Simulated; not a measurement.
# Sr2B4Ir4, a composed functional: a self-consistent calculation at fixed positions

Program: an electronic-structure code (development build), plane waves with its own PAW datasets. The cell matches entry 7209434 of the Crystallography Open Database, at 1.004 times its volume per atom.

## Input

Lengths are in Å, energies in eV and positions fractional. Keys for the starting density, mixing and convergence are left out.

```yaml
crystal:
  lattice:
    - [0.0, 4.708013, 3.017354]
    - [0.0, -4.708013, 3.017354]
    - [5.368356, 0.0, -3.017354]
  atoms:
    - { symbol: Sr, position: [0.0, 0.0, 0.0] }
    - { symbol: Sr, position: [0.75, 0.25, 0.5] }
    - { symbol: B, position: [0.323, 0.677, 0.0] }
    - { symbol: B, position: [0.677, 0.323, 0.0] }
    - { symbol: B, position: [0.427, 0.573, 0.5] }
    - { symbol: B, position: [0.073, 0.927, 0.5] }
    - { symbol: Ir, position: [0.3698, 0.3698, 0.7396] }
    - { symbol: Ir, position: [0.6302, 0.6302, 0.2604] }
    - { symbol: Ir, position: [0.3802, 0.8802, 0.7604] }
    - { symbol: Ir, position: [0.1198, 0.6198, 0.2396] }
kpoints:
  mp_grid: { grid: [2, 2, 2], shift: [0, 0, 0] }
magnetization:
  spin_polarized: false
scf:
  occupations: { method: methfessel_paxton, width: 0.0313 }
hamiltonian:
  pseudopotentials: { kind: paw }
  xc:
    exchange: pbe
    correlation: pbe
    exx: [{ coeff: 0.266, omega: 1.193 }, { coeff: 0.065 }]
basis:
  ecutwfc: 420
```

## Result

The hybrid ran on the mesh above. Its free energy and density were then corrected to a 4×4×4 mesh, by adding the change that a PBE run showed between the two meshes.

- Free energy: -55468.2521 eV per cell, -5546.8252 eV per atom (its zero depends on the PAW datasets)
- Valence electrons: 100
- k-points at the start of the run: 5
- Spin: not polarised

Electrons near each atom are the smooth valence density's integral over a sphere (radii in Å: Sr 1.40, B 1.15, Ir 1.40). The spheres may overlap, only waves up to 11 Å⁻¹ are summed, and the values aren't ionic charges.

| Atom | Electrons |
|---|---|
| Sr 1 | 8.13 |
| Sr 2 | 8.13 |
| B 3 | 3.12 |
| B 4 | 3.12 |
| B 5 | 3.12 |
| B 6 | 3.12 |
| Ir 7 | 16.40 |
| Ir 8 | 16.40 |
| Ir 9 | 16.40 |
| Ir 10 | 16.40 |

Long-wave Fourier components of the smooth valence density, as its integral over the cell times exp(-iG·r), in electrons:

| h k l | d, Å | Re | Im |
|---|---|---|---|
| 0 1 0 | 4.593 | -13.3 | 13.3 |
| 1 0 0 | 4.593 | -13.3 | -13.3 |
| 0 1 -1 | 4.593 | -13.3 | -13.3 |
| 1 0 -1 | 4.593 | -13.3 | 13.3 |
| 1 -1 1 | 3.540 | 3.71 | 0.00 |
| 1 -1 -1 | 3.540 | 3.71 | 0.00 |
| 0 1 1 | 2.926 | 18.4 | 18.4 |
| 1 0 1 | 2.926 | 18.4 | -18.4 |
| 0 1 -2 | 2.926 | 18.4 | -18.4 |
| 1 0 -2 | 2.926 | 18.4 | 18.4 |
| 1 -2 0 | 2.695 | -5.93 | 5.93 |
| 2 -1 0 | 2.695 | -5.93 | 5.93 |
| 1 -2 1 | 2.695 | -5.93 | -5.93 |
| 2 -1 -1 | 2.695 | -5.93 | -5.93 |

This state isn't known to be the ground state.
